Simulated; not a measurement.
# SbSiAu2Na4, PBE with spin-orbit coupling: a self-consistent calculation at fixed positions

Program: an electronic-structure code (development build), plane waves with its own PAW datasets. The cell is a crystal's, with a point defect. It was generated, and needn't be a real material.

## Input

Lengths are in Å, energies in eV and positions fractional. Keys for the starting density, mixing and convergence are left out.

```yaml
crystal:
  lattice:
    - [4.409736, 3.594774, -0.024126]
    - [4.402272, -3.585615, -0.001967]
    - [0.016425, 0.017116, -5.556994]
  atoms:
    - { symbol: Sb, position: [0.185258, 0.807946, 0.743022] }
    - { symbol: Si, position: [0.805151, 0.250061, 0.227122] }
    - { symbol: Au, position: [0.485667, 0.545113, 0.951083] }
    - { symbol: Au, position: [0.504288, 0.47502, 0.477857] }
    - { symbol: Na, position: [0.659126, 0.964499, 0.755563] }
    - { symbol: Na, position: [0.320119, 0.00571, 0.313399] }
    - { symbol: Na, position: [0.98757, 0.680799, 0.25116] }
    - { symbol: Na, position: [0.013404, 0.3539, 0.840371] }
kpoints:
  mp_grid: { grid: [3, 3, 3], shift: [0.0, 0.0, 0.5] }
magnetization:
  noncollinear: true
  spin_orbit: true
scf:
  occupations: { method: fermi_dirac }
hamiltonian:
  pseudopotentials: { kind: paw_fr }
  xc: pbe
basis:
  ecutwfc: 420
```

## Result

- Free energy: -39442.7494 eV per cell, -4930.3437 eV per atom (its zero depends on the PAW datasets)
- Energy extrapolated to zero smearing: -39442.6899 eV per cell
- Valence electrons: 93
- k-points at the start of the run: 14
- Spin: spinor wavefunctions, with every site's spin moment under 0.01 μB

Electrons near each atom are the smooth valence density's integral over a sphere (radii in Å: Sb 1.40, Si 1.40, Au 1.40, Na 1.40). The spheres may overlap, only waves up to 11 Å⁻¹ are summed, and the values aren't ionic charges.

| Atom | Electrons |
|---|---|
| Sb 1 | 13.48 |
| Si 2 | 3.26 |
| Au 3 | 18.07 |
| Au 4 | 17.96 |
| Na 5 | 8.34 |
| Na 6 | 8.35 |
| Na 7 | 8.35 |
| Na 8 | 8.42 |

Long-wave Fourier components of the smooth valence density, as its integral over the cell times exp(-iG·r), in electrons:

| h k l | d, Å | Re | Im |
|---|---|---|---|
| 1 0 0 | 5.572 | -18.5 | -10.5 |
| 0 1 0 | 5.561 | -19.8 | 13.3 |
| 0 0 1 | 5.557 | 0.67 | 11.9 |
| 1 1 0 | 4.406 | 25.6 | -1.69 |
| 1 0 1 | 3.951 | 6.42 | 0.67 |
| 0 1 -1 | 3.933 | -0.40 | 0.83 |
| 0 1 1 | 3.929 | -8.09 | 3.69 |
| 1 0 -1 | 3.918 | 4.49 | 2.48 |
| 1 -1 0 | 3.590 | 5.26 | -4.68 |
| 1 1 1 | 3.462 | -2.41 | 3.55 |
| 1 1 -1 | 3.442 | -2.15 | -12.4 |
| 1 -1 1 | 3.024 | -19.6 | 8.02 |
| 1 -1 -1 | 3.007 | 15.9 | 16.5 |
| 2 0 0 | 2.786 | 21.2 | -5.12 |

This state isn't known to be the ground state.
